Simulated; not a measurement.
# Sc2Cd2Si2Se8, a composed functional: a self-consistent calculation at fixed positions

Program: an electronic-structure code (development build), plane waves with its own PAW datasets. The cell is a known structure type with other elements put in, at an estimated volume. It was generated, and needn't be a real material.

## Input

Lengths are in Å, energies in eV and positions fractional. Keys for the starting density, mixing and convergence are left out.

```yaml
crystal:
  lattice:
    - [-10.539335, 0.0, 0.0]
    - [0.0, -5.204579, 3.26463]
    - [0.0, 5.204579, 3.26463]
  atoms:
    - { symbol: Sc, position: [0.0, 0.0, 0.0] }
    - { symbol: Sc, position: [0.5, 0.0, 0.0] }
    - { symbol: Cd, position: [0.25, 0.61211, 0.27383] }
    - { symbol: Cd, position: [0.75, 0.27383, 0.61211] }
    - { symbol: Si, position: [0.25, 0.2701, 0.7057] }
    - { symbol: Si, position: [0.75, 0.7057, 0.2701] }
    - { symbol: Se, position: [0.5834, 0.9133, 0.4641] }
    - { symbol: Se, position: [0.4166, 0.4641, 0.9133] }
    - { symbol: Se, position: [0.9166, 0.9133, 0.4641] }
    - { symbol: Se, position: [0.0834, 0.4641, 0.9133] }
    - { symbol: Se, position: [0.25, 0.9147, 0.7091] }
    - { symbol: Se, position: [0.75, 0.7091, 0.9147] }
    - { symbol: Se, position: [0.25, 0.1958, 0.3282] }
    - { symbol: Se, position: [0.75, 0.3282, 0.1958] }
kpoints:
  mp_grid: { grid: [2, 3, 3], shift: [0.5, 0.5, 0.5] }
magnetization:
  spin_polarized: false
scf:
  occupations: { method: fermi_dirac, width: 0.0902 }
  lower_state_search: "off"
hamiltonian:
  pseudopotentials: { kind: paw }
  xc: { exchange: { rpw86: 0.74, rpbe: 0.26 }, correlation: pbesol }
basis:
  ecutwfc: 420
```

## Result

- Free energy: -66229.3868 eV per cell, -4730.6705 eV per atom (its zero depends on the PAW datasets)
- Energy extrapolated to zero smearing: -66229.1972 eV per cell
- Valence electrons: 198
- k-points at the start of the run: 4
- Spin: not polarised

Electrons near each atom are the smooth valence density's integral over a sphere (radii in Å: Sc 1.40, Cd 1.40, Si 1.40, Se 1.40). The spheres may overlap, only waves up to 11 Å⁻¹ are summed, and the values aren't ionic charges.

| Atom | Electrons |
|---|---|
| Sc 1 | 9.26 |
| Sc 2 | 9.26 |
| Cd 3 | 18.80 |
| Cd 4 | 18.80 |
| Si 5 | 4.19 |
| Si 6 | 4.19 |
| Se 7 | 15.19 |
| Se 8 | 15.19 |
| Se 9 | 15.19 |
| Se 10 | 15.19 |
| Se 11 | 15.23 |
| Se 12 | 15.23 |
| Se 13 | 15.21 |
| Se 14 | 15.21 |

Long-wave Fourier components of the smooth valence density, as its integral over the cell times exp(-iG·r), in electrons:

| h k l | d, Å | Re | Im |
|---|---|---|---|
| 0 0 1 | 5.531 | 3.99 | -2.61 |
| 0 1 0 | 5.531 | 3.99 | -2.61 |
| 2 0 0 | 5.270 | -50.0 | 0.00 |
| 0 1 -1 | 5.205 | -31.8 | 0.00 |
| 1 0 1 | 4.898 | -5.77 | -8.80 |
| 1 0 -1 | 4.898 | 5.77 | -8.80 |
| 1 1 0 | 4.898 | 5.77 | 8.80 |
| 1 -1 0 | 4.898 | -5.77 | 8.80 |
| 1 1 -1 | 4.667 | -23.9 | 0.00 |
| 1 -1 1 | 4.667 | 23.9 | 0.00 |
| 2 0 1 | 3.815 | 22.2 | 13.3 |
| 2 0 -1 | 3.815 | 22.2 | -13.3 |
| 2 1 0 | 3.815 | 22.2 | 13.3 |
| 2 -1 0 | 3.815 | 22.2 | -13.3 |

This state isn't known to be the ground state.
